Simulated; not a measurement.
# Ba2V2P2F2, PBE: a self-consistent calculation at fixed positions

Program: an electronic-structure code (development build), plane waves with its own PAW datasets. The cell is a known structure type with other elements put in, at an estimated volume. It was generated, and needn't be a real material.

## Input

Lengths are in Å, energies in eV and positions fractional. Keys for the starting density, mixing and convergence are left out.

```yaml
crystal:
  lattice:
    - [4.175084, 0.0, 0.0]
    - [0.0, 4.175084, 0.0]
    - [0.0, 0.0, 8.880441]
  atoms:
    - { symbol: Ba, position: [0.25, 0.25, 0.35865] }
    - { symbol: Ba, position: [0.75, 0.75, 0.64135] }
    - { symbol: V, position: [0.25, 0.75, 0.0], spin: 2.0 }
    - { symbol: V, position: [0.75, 0.25, 0.0], spin: -2.0 }
    - { symbol: P, position: [0.25, 0.25, 0.81486] }
    - { symbol: P, position: [0.75, 0.75, 0.18514] }
    - { symbol: F, position: [0.25, 0.75, 0.5] }
    - { symbol: F, position: [0.75, 0.25, 0.5] }
kpoints:
  mp_grid: { grid: [4, 4, 2], shift: [0.0, 0.0, 0.0] }
magnetization:
  spin_polarized: true
  magnetic_field: -15.25
scf:
  occupations: { method: fermi_dirac }
hamiltonian:
  pseudopotentials: { kind: paw }
  xc: pbe
basis:
  ecutwfc: 420
```

## Result

- Free energy: -20859.8863 eV per cell, -2607.4858 eV per atom (its zero depends on the PAW datasets)
- Energy extrapolated to zero smearing: -20859.8127 eV per cell
- Valence electrons: 70
- k-points at the start of the run: 12
- Spin: collinear
- Total spin moment of the cell: about 0.0 μB

Electrons near each atom are the smooth valence density's integral over a sphere (radii in Å: Ba 1.40, V 1.40, P 1.39, F 0.96). The spheres may overlap, only waves up to 11 Å⁻¹ are summed, and the values aren't ionic charges. The spin moments are the program's own, from other spheres that don't overlap.

| Atom | Electrons | Spin moment, μB |
|---|---|---|
| Ba 1 | 7.51 | 0.00 |
| Ba 2 | 7.51 | 0.00 |
| V 3 | 11.89 | 1.46 |
| V 4 | 11.89 | -1.46 |
| P 5 | 4.48 | 0.00 |
| P 6 | 4.48 | 0.00 |
| F 7 | 6.78 | 0.00 |
| F 8 | 6.78 | 0.00 |

Long-wave Fourier components of the smooth valence density, as its integral over the cell times exp(-iG·r), in electrons:

| h k l | d, Å | Re | Im |
|---|---|---|---|
| 0 0 1 | 8.880 | 3.50 | 0.00 |
| 0 0 2 | 4.440 | 26.4 | 0.00 |
| 0 1 1 | 3.778 | -2.69 | 0.00 |
| 0 1 -1 | 3.778 | 2.69 | 0.00 |
| 1 0 1 | 3.778 | -2.69 | 0.00 |
| 1 0 -1 | 3.778 | 2.69 | 0.00 |
| 0 1 2 | 3.042 | 9.66 | 0.00 |
| 0 1 -2 | 3.042 | -9.66 | 0.00 |
| 1 0 2 | 3.042 | 9.66 | 0.00 |
| 1 0 -2 | 3.042 | -9.66 | 0.00 |
| 0 0 3 | 2.960 | 8.21 | 0.00 |
| 1 1 0 | 2.952 | 17.1 | 0.00 |
| 1 -1 0 | 2.952 | -17.1 | 0.00 |
| 1 1 1 | 2.801 | 7.76 | 0.00 |

This state isn't known to be the ground state.
